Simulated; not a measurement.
# IrRb2F6, a composed functional: a self-consistent calculation at fixed positions

Program: an electronic-structure code (development build), plane waves with its own PAW datasets. The cell is strained, with displaced atoms. It was generated, and needn't be a real material.

## Input

Lengths are in Å, energies in eV and positions fractional. Keys for the starting density, mixing and convergence are left out.

```yaml
crystal:
  lattice:
    - [3.030383, 5.106207, 0.002641]
    - [-2.81689, 4.982946, 0.09542]
    - [-0.074479, 0.045449, 4.808889]
  atoms:
    - { symbol: Ir, position: [0.997735, 0.000863, 0.497129] }
    - { symbol: Rb, position: [0.671385, 0.660786, 0.206191] }
    - { symbol: Rb, position: [0.334029, 0.328108, 0.798654] }
    - { symbol: F, position: [0.153407, 0.162303, 0.278022] }
    - { symbol: F, position: [0.690354, 0.156844, 0.283687] }
    - { symbol: F, position: [0.156955, 0.682485, 0.285094] }
    - { symbol: F, position: [0.306431, 0.85083, 0.721591] }
    - { symbol: F, position: [0.841219, 0.847001, 0.720933] }
    - { symbol: F, position: [0.845585, 0.313143, 0.72602] }
kpoints:
  mp_grid: { grid: [4, 4, 4], shift: [0.0, 0.5, 0.5] }
magnetization:
  spin_polarized: false
scf:
  occupations: { method: fermi_dirac }
  lower_state_search: "off"
hamiltonian:
  pseudopotentials: { kind: paw }
  xc:
    exchange: { pbe: { weight: 1.0, kappa: 1.217, mu: 0.2084 } }
    correlation: { pbe: { weight: 1.0, beta: 0.0845 } }
basis:
  ecutwfc: 420
```

## Result

- Free energy: -23285.6766 eV per cell, -2587.2974 eV per atom (its zero depends on the PAW datasets)
- Energy extrapolated to zero smearing: -23285.5494 eV per cell
- Valence electrons: 77
- k-points at the start of the run: 32
- Spin: not polarised

Electrons near each atom are the smooth valence density's integral over a sphere (radii in Å: Ir 1.40, Rb 1.40, F 0.96). The spheres may overlap, only waves up to 11 Å⁻¹ are summed, and the values aren't ionic charges.

| Atom | Electrons |
|---|---|
| Ir 1 | 16.98 |
| Rb 2 | 7.48 |
| Rb 3 | 7.48 |
| F 4 | 6.76 |
| F 5 | 6.78 |
| F 6 | 6.75 |
| F 7 | 6.76 |
| F 8 | 6.77 |
| F 9 | 6.74 |

Long-wave Fourier components of the smooth valence density, as its integral over the cell times exp(-iG·r), in electrons:

| h k l | d, Å | Re | Im |
|---|---|---|---|
| 1 0 0 | 5.150 | 17.1 | 0.31 |
| 1 1 0 | 5.040 | 16.1 | -0.02 |
| 0 1 0 | 4.963 | 16.3 | -0.76 |
| 0 0 1 | 4.806 | -16.7 | -0.16 |
| 1 0 -1 | 3.546 | -14.1 | 0.14 |
| 0 1 1 | 3.518 | -14.3 | 0.47 |
| 1 1 1 | 3.514 | -13.7 | -0.73 |
| 1 0 1 | 3.483 | -14.0 | -0.42 |
| 1 1 -1 | 3.444 | -14.4 | -0.33 |
| 0 1 -1 | 3.390 | -13.2 | -1.02 |
| 2 1 0 | 2.968 | 7.47 | 0.20 |
| 1 -1 0 | 2.921 | 7.22 | 0.14 |
| 1 2 0 | 2.860 | 6.73 | 0.27 |
| 2 0 0 | 2.575 | -10.2 | 0.14 |

This state isn't known to be the ground state.
